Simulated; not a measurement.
# O4W, PBE with spin-orbit coupling: a self-consistent calculation at fixed positions

Program: an electronic-structure code (development build), plane waves with its own PAW datasets. The cell is a known structure type with other elements put in, at an estimated volume. It was generated, and needn't be a real material.

## Input

Lengths are in Å, energies in eV and positions fractional. Keys for the starting density, mixing and convergence are left out.

```yaml
crystal:
  lattice:
    - [0.0, 0.0, 3.190331]
    - [2.572558, -2.572558, 1.595165]
    - [2.572558, 2.572558, -1.595165]
  atoms:
    - { symbol: O, position: [0.4, 0.8, 0.6] }
    - { symbol: O, position: [0.2, 0.4, 0.8] }
    - { symbol: O, position: [0.6, 0.2, 0.4] }
    - { symbol: O, position: [0.8, 0.6, 0.2] }
    - { symbol: W, position: [0.0, 0.0, 0.0], spin: 1, spin_axis: [0.0, 0.0, 1.0] }
kpoints:
  mp_grid: { grid: [7, 5, 5], shift: [0.5, 0.0, 0.0] }
magnetization:
  noncollinear: true
  spin_orbit: true
scf:
  occupations: { method: fermi_dirac }
hamiltonian:
  pseudopotentials: { kind: paw_fr }
  xc: pbe
basis:
  ecutwfc: 420
```

## Result

- Free energy: -12669.6893 eV per cell, -2533.9379 eV per atom (its zero depends on the PAW datasets)
- Energy extrapolated to zero smearing: -12669.6340 eV per cell
- Valence electrons: 38
- k-points at the start of the run: 88
- Spin: spinor wavefunctions, with every site's spin moment under 0.01 μB

Electrons near each atom are the smooth valence density's integral over a sphere (radii in Å: O 0.95, W 1.40). The spheres may overlap, only waves up to 11 Å⁻¹ are summed, and the values aren't ionic charges.

| Atom | Electrons |
|---|---|
| O 1 | 5.49 |
| O 2 | 5.49 |
| O 3 | 5.49 |
| O 4 | 5.49 |
| W 5 | 12.09 |

Long-wave Fourier components of the smooth valence density, as its integral over the cell times exp(-iG·r), in electrons:

| h k l | d, Å | Re | Im |
|---|---|---|---|
| 0 0 1 | 3.638 | 3.68 | 0.00 |
| 0 1 0 | 3.638 | 3.68 | 0.00 |
| 1 0 -1 | 2.711 | 2.22 | 0.00 |
| 1 1 -1 | 2.711 | 2.22 | 0.00 |
| 1 0 0 | 2.711 | 2.22 | 0.00 |
| 1 1 0 | 2.711 | 2.22 | 0.00 |
| 0 1 -1 | 2.573 | 1.99 | 0.00 |
| 0 1 1 | 2.573 | 1.99 | 0.00 |
| 1 0 -2 | 1.866 | 0.68 | 0.00 |
| 1 1 -2 | 1.866 | 14.1 | 0.00 |
| 1 0 1 | 1.866 | 14.1 | 0.00 |
| 1 -1 0 | 1.866 | 0.68 | 0.00 |
| 1 1 1 | 1.866 | 0.67 | 0.00 |
| 1 2 0 | 1.866 | 14.1 | 0.00 |

This state isn't known to be the ground state.
